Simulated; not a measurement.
# Al3Y3Ge2Au, a composed functional: a self-consistent calculation at fixed positions

Program: an electronic-structure code (development build), plane waves with its own PAW datasets. The cell is a known structure type with other elements put in, then strained and with its atoms displaced. It was generated, and needn't be a real material.

## Input

Lengths are in Å, energies in eV and positions fractional. Keys for the starting density, mixing and convergence are left out.

```yaml
crystal:
  lattice:
    - [6.787616, 0.091338, 0.094062]
    - [0.091338, 6.954434, -0.037869]
    - [0.05627, -0.022654, 4.174859]
  atoms:
    - { symbol: Al, position: [0.218811, 0.01478, 0.517762] }
    - { symbol: Al, position: [0.788351, 0.776732, 0.517189] }
    - { symbol: Al, position: [0.00462, 0.24697, 0.51544] }
    - { symbol: "Y", position: [0.590875, 0.000738, 0.040966] }
    - { symbol: "Y", position: [0.416098, 0.385692, 0.975729] }
    - { symbol: "Y", position: [0.013581, 0.575627, 0.982197] }
    - { symbol: Ge, position: [0.336969, 0.644405, 0.517807] }
    - { symbol: Ge, position: [0.659866, 0.345467, 0.535953] }
    - { symbol: Au, position: [0.972977, 0.994549, 0.05437] }
kpoints:
  mp_grid: { grid: [3, 3, 4], shift: [0.5, 0.0, 0.0] }
magnetization:
  spin_polarized: false
scf:
  occupations: { method: fermi_dirac }
  lower_state_search: "off"
hamiltonian:
  pseudopotentials: { kind: paw }
  xc: { exchange: r2scan, correlation: pbe }
basis:
  ecutwfc: 500
```

## Result

- Free energy: -34964.3158 eV per cell, -3884.9240 eV per atom (its zero depends on the PAW datasets)
- Energy extrapolated to zero smearing: -34964.2355 eV per cell
- Valence electrons: 89
- k-points at the start of the run: 19
- Spin: not polarised

Electrons near each atom are the smooth valence density's integral over a sphere (radii in Å: Al 1.40, Y 1.40, Ge 1.40, Au 1.40). The spheres may overlap, only waves up to 11 Å⁻¹ are summed, and the values aren't ionic charges.

| Atom | Electrons |
|---|---|
| Al 1 | 2.28 |
| Al 2 | 2.08 |
| Al 3 | 2.38 |
| Y 4 | 9.00 |
| Y 5 | 9.16 |
| Y 6 | 8.93 |
| Ge 7 | 12.97 |
| Ge 8 | 13.18 |
| Au 9 | 18.08 |

Long-wave Fourier components of the smooth valence density, as its integral over the cell times exp(-iG·r), in electrons:

| h k l | d, Å | Re | Im |
|---|---|---|---|
| 0 1 0 | 6.952 | -1.35 | -2.01 |
| 1 0 0 | 6.784 | -0.05 | 2.26 |
| 1 1 0 | 4.922 | 27.1 | 17.8 |
| 1 -1 0 | 4.792 | 2.59 | 1.99 |
| 0 0 1 | 4.173 | 8.52 | -0.53 |
| 1 0 1 | 3.599 | 19.2 | -2.89 |
| 0 1 -1 | 3.596 | 18.3 | 9.10 |
| 0 1 1 | 3.560 | 21.3 | -9.85 |
| 1 0 -1 | 3.512 | 16.7 | 7.08 |
| 0 2 0 | 3.476 | 16.3 | 1.59 |
| 2 0 0 | 3.392 | 13.5 | 2.89 |
| 1 1 1 | 3.202 | -14.6 | 14.0 |
| 1 -1 1 | 3.191 | 16.7 | -2.81 |
| 1 1 -1 | 3.165 | -15.5 | 13.4 |

This state isn't known to be the ground state.
